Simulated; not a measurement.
# B2Ni2Sm2, PBE: a self-consistent calculation at fixed positions

Program: an electronic-structure code (development build), plane waves with its own PAW datasets. The cell is a known structure type with other elements put in, at an estimated volume. It was generated, and needn't be a real material.

## Input

Lengths are in Å, energies in eV and positions fractional. Keys for the starting density, mixing and convergence are left out.

```yaml
crystal:
  lattice:
    - [3.872483, 0.0, 0.0]
    - [0.0, 3.872483, 0.0]
    - [0.0, 0.0, 6.189678]
  atoms:
    - { symbol: B, position: [0.25, 0.25, 0.175] }
    - { symbol: B, position: [0.75, 0.75, 0.825] }
    - { symbol: Ni, position: [0.75, 0.25, 0.0] }
    - { symbol: Ni, position: [0.25, 0.75, 0.0] }
    - { symbol: Sm, position: [0.25, 0.25, 0.679] }
    - { symbol: Sm, position: [0.75, 0.75, 0.321] }
kpoints:
  mp_grid: { grid: [5, 5, 3], shift: [0.0, 0.0, 0.5] }
magnetization:
  spin_polarized: false
scf:
  occupations: { method: fermi_dirac }
  lower_state_search: "off"
hamiltonian:
  pseudopotentials: { kind: paw }
  xc: pbe
basis:
  ecutwfc: 420
```

## Result

- Free energy: -28472.8317 eV per cell, -4745.4720 eV per atom (its zero depends on the PAW datasets)
- Energy extrapolated to zero smearing: -28472.0913 eV per cell
- Valence electrons: 74
- k-points at the start of the run: 12
- Spin: not polarised

Electrons near each atom are the smooth valence density's integral over a sphere (radii in Å: B 1.15, Ni 1.38, Sm 1.40). The spheres may overlap, only waves up to 11 Å⁻¹ are summed, and the values aren't ionic charges.

| Atom | Electrons |
|---|---|
| B 1 | 2.64 |
| B 2 | 2.64 |
| Ni 3 | 17.99 |
| Ni 4 | 17.99 |
| Sm 5 | 13.82 |
| Sm 6 | 13.82 |

Long-wave Fourier components of the smooth valence density, as its integral over the cell times exp(-iG·r), in electrons:

| h k l | d, Å | Re | Im |
|---|---|---|---|
| 0 0 1 | 6.190 | 24.2 | 0.00 |
| 0 1 1 | 3.283 | 14.2 | 0.00 |
| 0 1 -1 | 3.283 | -14.2 | 0.00 |
| 1 0 1 | 3.283 | 14.2 | 0.00 |
| 1 0 -1 | 3.283 | -14.2 | 0.00 |
| 0 0 2 | 3.095 | 14.4 | 0.00 |
| 1 1 0 | 2.738 | 7.92 | 0.00 |
| 1 -1 0 | 2.738 | -7.92 | 0.00 |
| 1 1 1 | 2.504 | 29.9 | 0.00 |
| 1 1 -1 | 2.504 | 29.9 | 0.00 |
| 1 -1 1 | 2.504 | -29.9 | 0.00 |
| 1 -1 -1 | 2.504 | -29.9 | 0.00 |
| 0 1 2 | 2.418 | -11.8 | 0.00 |
| 0 1 -2 | 2.418 | 11.8 | 0.00 |

This state isn't known to be the ground state.
